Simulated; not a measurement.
# Ba2Cu4S4, r2SCAN: a self-consistent calculation at fixed positions

Program: an electronic-structure code (development build), plane waves with its own PAW datasets. The cell is a known structure type with other elements put in, at an estimated volume. It was generated, and needn't be a real material.

## Input

Lengths are in Å, energies in eV and positions fractional. Keys for the starting density, mixing and convergence are left out.

```yaml
crystal:
  lattice:
    - [4.15951058, 0.0, 0.0]
    - [-4.15950959, 7.20448887, 0.0]
    - [0.0, 0.0, 6.8225075]
  atoms:
    - { symbol: Ba, position: [0.0, 0.0, 0.0] }
    - { symbol: Ba, position: [0.0, 0.5, 0.0] }
    - { symbol: Cu, position: [0.3333, 0.33335, 0.6225] }
    - { symbol: Cu, position: [0.3333, 0.83335, 0.6225] }
    - { symbol: Cu, position: [0.6667, 0.16665, 0.3775] }
    - { symbol: Cu, position: [0.6667, 0.66665, 0.3775] }
    - { symbol: S, position: [0.3333, 0.33335, 0.2529] }
    - { symbol: S, position: [0.3333, 0.83335, 0.2529] }
    - { symbol: S, position: [0.6667, 0.16665, 0.7471] }
    - { symbol: S, position: [0.6667, 0.66665, 0.7471] }
kpoints:
  mp_grid: { grid: [5, 3, 3], shift: [0.5, 0.5, 0.5] }
magnetization:
  spin_polarized: false
scf:
  occupations: { method: fermi_dirac }
hamiltonian:
  pseudopotentials: { kind: paw }
  xc: r2scan
basis:
  ecutwfc: 500
```

## Result

- Free energy: -42086.4037 eV per cell, -4208.6404 eV per atom (its zero depends on the PAW datasets)
- Energy extrapolated to zero smearing: -42086.4037 eV per cell
- Valence electrons: 120
- k-points at the start of the run: 23
- Spin: not polarised

Electrons near each atom are the smooth valence density's integral over a sphere (radii in Å: Ba 1.40, Cu 1.40, S 1.32). The spheres may overlap, only waves up to 11 Å⁻¹ are summed, and the values aren't ionic charges.

| Atom | Electrons |
|---|---|
| Ba 1 | 7.49 |
| Ba 2 | 7.49 |
| Cu 3 | 18.31 |
| Cu 4 | 18.31 |
| Cu 5 | 18.31 |
| Cu 6 | 18.31 |
| S 7 | 5.47 |
| S 8 | 5.47 |
| S 9 | 5.47 |
| S 10 | 5.47 |

Long-wave Fourier components of the smooth valence density, as the integral over the cell of the density times exp(-iG·r), in electrons:

| h k l | d, Å | Re | Im |
|---|---|---|---|
| 0 0 1 | 6.822 | -36.1 | 0.00 |
| 0 2 0 | 3.602 | -29.0 | 0.00 |
| 1 0 0 | 3.602 | -29.0 | 0.00 |
| 1 -2 0 | 3.602 | -29.1 | 0.00 |
| 0 0 2 | 3.411 | -2.56 | 0.00 |
| 0 2 1 | 3.186 | 3.21 | 0.00 |
| 0 2 -1 | 3.186 | 55.1 | 0.00 |
| 1 0 1 | 3.186 | 55.1 | 0.00 |
| 1 0 -1 | 3.186 | 3.21 | 0.00 |
| 1 -2 1 | 3.186 | 3.24 | 0.00 |
| 1 -2 -1 | 3.186 | 55.1 | 0.00 |
| 0 2 2 | 2.477 | 53.0 | 0.00 |
| 0 2 -2 | 2.477 | -38.7 | 0.00 |
| 1 0 2 | 2.477 | -38.7 | 0.00 |

This state isn't known to be the ground state.
